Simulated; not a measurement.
# Cs2H6B6, PBE: a self-consistent calculation at fixed positions

Program: an electronic-structure code (development build), plane waves with its own PAW datasets. The cell is strained, with displaced atoms. It was generated, and needn't be a real material.

## Input

Lengths are in Å, energies in eV and positions fractional. Keys for the starting density, mixing and convergence are left out.

```yaml
crystal:
  lattice:
    - [0.056488, 4.76528, 4.67615]
    - [5.002443, -0.105368, 4.838006]
    - [5.01237, 4.937063, -0.115295]
  atoms:
    - { symbol: Cs, position: [0.243023, 0.248907, 0.260542] }
    - { symbol: Cs, position: [0.755678, 0.753346, 0.745395] }
    - { symbol: H, position: [0.742991, 0.242459, 0.241581] }
    - { symbol: H, position: [0.24427, 0.749873, 0.24898] }
    - { symbol: H, position: [0.238105, 0.759653, 0.751857] }
    - { symbol: H, position: [0.753436, 0.241616, 0.758704] }
    - { symbol: H, position: [0.247784, 0.247743, 0.749499] }
    - { symbol: H, position: [0.753119, 0.750899, 0.239521] }
    - { symbol: B, position: [0.869064, 0.124566, 0.132821] }
    - { symbol: B, position: [0.139123, 0.878719, 0.12318] }
    - { symbol: B, position: [0.128062, 0.881705, 0.860608] }
    - { symbol: B, position: [0.873746, 0.111887, 0.880397] }
    - { symbol: B, position: [0.133204, 0.128932, 0.87162] }
    - { symbol: B, position: [0.872939, 0.870225, 0.128156] }
kpoints:
  mp_grid: { grid: [3, 3, 3], shift: [0.0, 0.5, 0.0] }
magnetization:
  spin_polarized: false
scf:
  occupations: { method: cold, width: 0.0118 }
  lower_state_search: "off"
hamiltonian:
  pseudopotentials: { kind: paw }
  xc: pbe
basis:
  ecutwfc: 420
```

## Result

- Free energy: -12376.0500 eV per cell, -884.0036 eV per atom (its zero depends on the PAW datasets)
- Energy extrapolated to zero smearing: -12376.0500 eV per cell
- Valence electrons: 42
- k-points at the start of the run: 14
- Spin: not polarised

Electrons near each atom are the smooth valence density's integral over a sphere (radii in Å: Cs 1.40, H 0.66, B 1.15). The spheres may overlap, only waves up to 11 Å⁻¹ are summed, and the values aren't ionic charges.

| Atom | Electrons |
|---|---|
| Cs 1 | 6.68 |
| Cs 2 | 6.68 |
| H 3 | 0.83 |
| H 4 | 0.82 |
| H 5 | 0.82 |
| H 6 | 0.79 |
| H 7 | 0.84 |
| H 8 | 0.82 |
| B 9 | 3.47 |
| B 10 | 3.43 |
| B 11 | 3.50 |
| B 12 | 3.58 |
| B 13 | 3.52 |
| B 14 | 3.52 |

Long-wave Fourier components of the smooth valence density, as its integral over the cell times exp(-iG·r), in electrons:

| h k l | d, Å | Re | Im |
|---|---|---|---|
| 0 0 1 | 5.770 | 9.92 | 0.05 |
| 0 1 0 | 5.756 | 11.1 | 0.05 |
| 1 1 1 | 5.587 | 10.1 | -0.06 |
| 1 0 0 | 5.503 | 10.6 | -0.15 |
| 0 1 1 | 4.979 | -0.65 | 0.44 |
| 1 0 1 | 4.897 | -0.57 | 0.45 |
| 1 1 0 | 4.809 | -0.68 | 0.09 |
| 0 1 -1 | 3.534 | 9.88 | -0.13 |
| 1 1 2 | 3.516 | 9.29 | -0.38 |
| 1 2 1 | 3.476 | 9.36 | -0.29 |
| 1 -1 0 | 3.467 | 9.56 | -0.06 |
| 1 0 -1 | 3.442 | 8.91 | 0.13 |
| 2 1 1 | 3.337 | 8.32 | 0.12 |
| 1 0 2 | 3.009 | 1.98 | 0.21 |

This state isn't known to be the ground state.
